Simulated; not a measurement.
# Tm3Sn4Cu4, PBE: a self-consistent calculation at fixed positions

Program: an electronic-structure code (development build), plane waves with its own PAW datasets. The cell is disordered. It was generated, and needn't be a real material.

## Input

Lengths are in Å, energies in eV and positions fractional. Keys for the starting density, mixing and convergence are left out.

```yaml
crystal:
  lattice:
    - [6.357515, -0.57065, -0.330607]
    - [1.157773, 5.781709, -0.295031]
    - [1.94207, 0.044198, 6.180818]
  atoms:
    - { symbol: Tm, position: [0.587799, 0.213369, 0.372927] }
    - { symbol: Tm, position: [0.819986, 0.124983, 0.765212] }
    - { symbol: Sn, position: [0.222619, 0.327443, 0.741141] }
    - { symbol: Sn, position: [0.236591, 0.810118, 0.89045] }
    - { symbol: Cu, position: [0.03726, 0.027066, 0.279226] }
    - { symbol: Cu, position: [0.388534, 0.135164, 0.034891] }
    - { symbol: Cu, position: [0.113198, 0.73958, 0.556241] }
    - { symbol: Cu, position: [0.527605, 0.775586, 0.209616] }
    - { symbol: Sn, position: [0.899822, 0.573358, 0.002967] }
    - { symbol: Sn, position: [0.219667, 0.522091, 0.202635] }
    - { symbol: Tm, position: [0.663245, 0.669422, 0.601437] }
kpoints:
  mp_grid: { grid: [3, 3, 3], shift: [0.0, 0.0, 0.5] }
magnetization:
  spin_polarized: false
scf:
  occupations: { method: fermi_dirac }
  lower_state_search: "off"
hamiltonian:
  pseudopotentials: { kind: paw }
  xc: pbe
basis:
  ecutwfc: 420
```

## Result

- Free energy: -89329.3584 eV per cell, -8120.8508 eV per atom (its zero depends on the PAW datasets)
- Energy extrapolated to zero smearing: -89328.7862 eV per cell
- Valence electrons: 201
- k-points at the start of the run: 14
- Spin: not polarised

Electrons near each atom are the smooth valence density's integral over a sphere (radii in Å: Tm 1.40, Sn 1.40, Cu 1.40). The spheres may overlap, only waves up to 11 Å⁻¹ are summed, and the values aren't ionic charges.

| Atom | Electrons |
|---|---|
| Tm 1 | 20.92 |
| Tm 2 | 20.93 |
| Sn 3 | 12.48 |
| Sn 4 | 12.64 |
| Cu 5 | 18.37 |
| Cu 6 | 18.75 |
| Cu 7 | 18.61 |
| Cu 8 | 18.51 |
| Sn 9 | 12.56 |
| Sn 10 | 12.54 |
| Tm 11 | 20.92 |

Long-wave Fourier components of the smooth valence density, as its integral over the cell times exp(-iG·r), in electrons:

| h k l | d, Å | Re | Im |
|---|---|---|---|
| 0 0 1 | 6.276 | -2.86 | -6.35 |
| 1 0 0 | 6.155 | -4.68 | -5.67 |
| 0 1 0 | 5.868 | 16.3 | 9.77 |
| 1 0 1 | 5.066 | -13.4 | -0.55 |
| 1 1 0 | 4.499 | 6.76 | 10.5 |
| 0 1 -1 | 4.308 | 6.13 | -2.59 |
| 0 1 1 | 4.265 | 5.33 | -20.6 |
| 1 -1 0 | 4.033 | -4.91 | -5.40 |
| 1 1 1 | 4.000 | -27.3 | -10.3 |
| 1 0 -1 | 3.934 | 8.92 | -40.5 |
| 1 -1 1 | 3.688 | -16.7 | -1.45 |
| 1 1 -1 | 3.389 | -22.9 | -13.9 |
| 1 -1 -1 | 3.158 | -4.73 | 1.30 |
| 0 0 2 | 3.138 | -19.0 | -11.7 |

This state isn't known to be the ground state.
